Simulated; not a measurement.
# Tl2Ti6, PBE: a self-consistent calculation at fixed positions

Program: an electronic-structure code (development build), plane waves with its own PAW datasets. The cell is a known structure type with other elements put in, at an estimated volume. It was generated, and needn't be a real material.

## Input

Lengths are in Å, energies in eV and positions fractional. Keys for the starting density, mixing and convergence are left out.

```yaml
crystal:
  lattice:
    - [5.277999, 0.0, 0.0]
    - [0.0, 5.277999, 0.0]
    - [0.0, 0.0, 5.277999]
  atoms:
    - { symbol: Tl, position: [0.0, 0.0, 0.0] }
    - { symbol: Tl, position: [0.5, 0.5, 0.5] }
    - { symbol: Ti, position: [0.0, 0.5, 0.25] }
    - { symbol: Ti, position: [0.0, 0.5, 0.75] }
    - { symbol: Ti, position: [0.25, 0.0, 0.5] }
    - { symbol: Ti, position: [0.75, 0.0, 0.5] }
    - { symbol: Ti, position: [0.5, 0.75, 0.0] }
    - { symbol: Ti, position: [0.5, 0.25, 0.0] }
kpoints:
  mp_grid: { grid: [4, 4, 4], shift: [0.5, 0.5, 0.5] }
magnetization:
  spin_polarized: false
scf:
  occupations: { method: fermi_dirac }
  lower_state_search: "off"
hamiltonian:
  pseudopotentials: { kind: paw }
  xc: pbe
basis:
  ecutwfc: 420
```

## Result

- Free energy: -37886.5851 eV per cell, -4735.8231 eV per atom (its zero depends on the PAW datasets)
- Energy extrapolated to zero smearing: -37886.4201 eV per cell
- Valence electrons: 98
- k-points at the start of the run: 4
- Spin: not polarised

Electrons near each atom are the smooth valence density's integral over a sphere (radii in Å: Tl 1.40, Ti 1.40). The spheres may overlap, only waves up to 11 Å⁻¹ are summed, and the values aren't ionic charges.

| Atom | Electrons |
|---|---|
| Tl 1 | 11.64 |
| Tl 2 | 11.64 |
| Ti 3 | 10.86 |
| Ti 4 | 10.86 |
| Ti 5 | 10.86 |
| Ti 6 | 10.86 |
| Ti 7 | 10.86 |
| Ti 8 | 10.86 |

Long-wave Fourier components of the smooth valence density, as its integral over the cell times exp(-iG·r), in electrons:

| h k l | d, Å | Re | Im |
|---|---|---|---|
| 0 1 1 | 3.732 | -0.11 | 0.00 |
| 0 1 -1 | 3.732 | -0.11 | 0.00 |
| 1 0 1 | 3.732 | -0.11 | 0.00 |
| 1 0 -1 | 3.732 | -0.11 | 0.00 |
| 1 1 0 | 3.732 | -0.11 | 0.00 |
| 1 -1 0 | 3.732 | -0.11 | 0.00 |
| 0 0 2 | 2.639 | 25.1 | 0.00 |
| 0 2 0 | 2.639 | 25.1 | 0.00 |
| 2 0 0 | 2.639 | 25.1 | 0.00 |
| 0 1 2 | 2.360 | 23.2 | 0.00 |
| 0 1 -2 | 2.360 | 23.2 | 0.00 |
| 0 2 1 | 2.360 | -23.2 | 0.00 |
| 0 2 -1 | 2.360 | -23.2 | 0.00 |
| 1 0 2 | 2.360 | -23.2 | 0.00 |

This state isn't known to be the ground state.
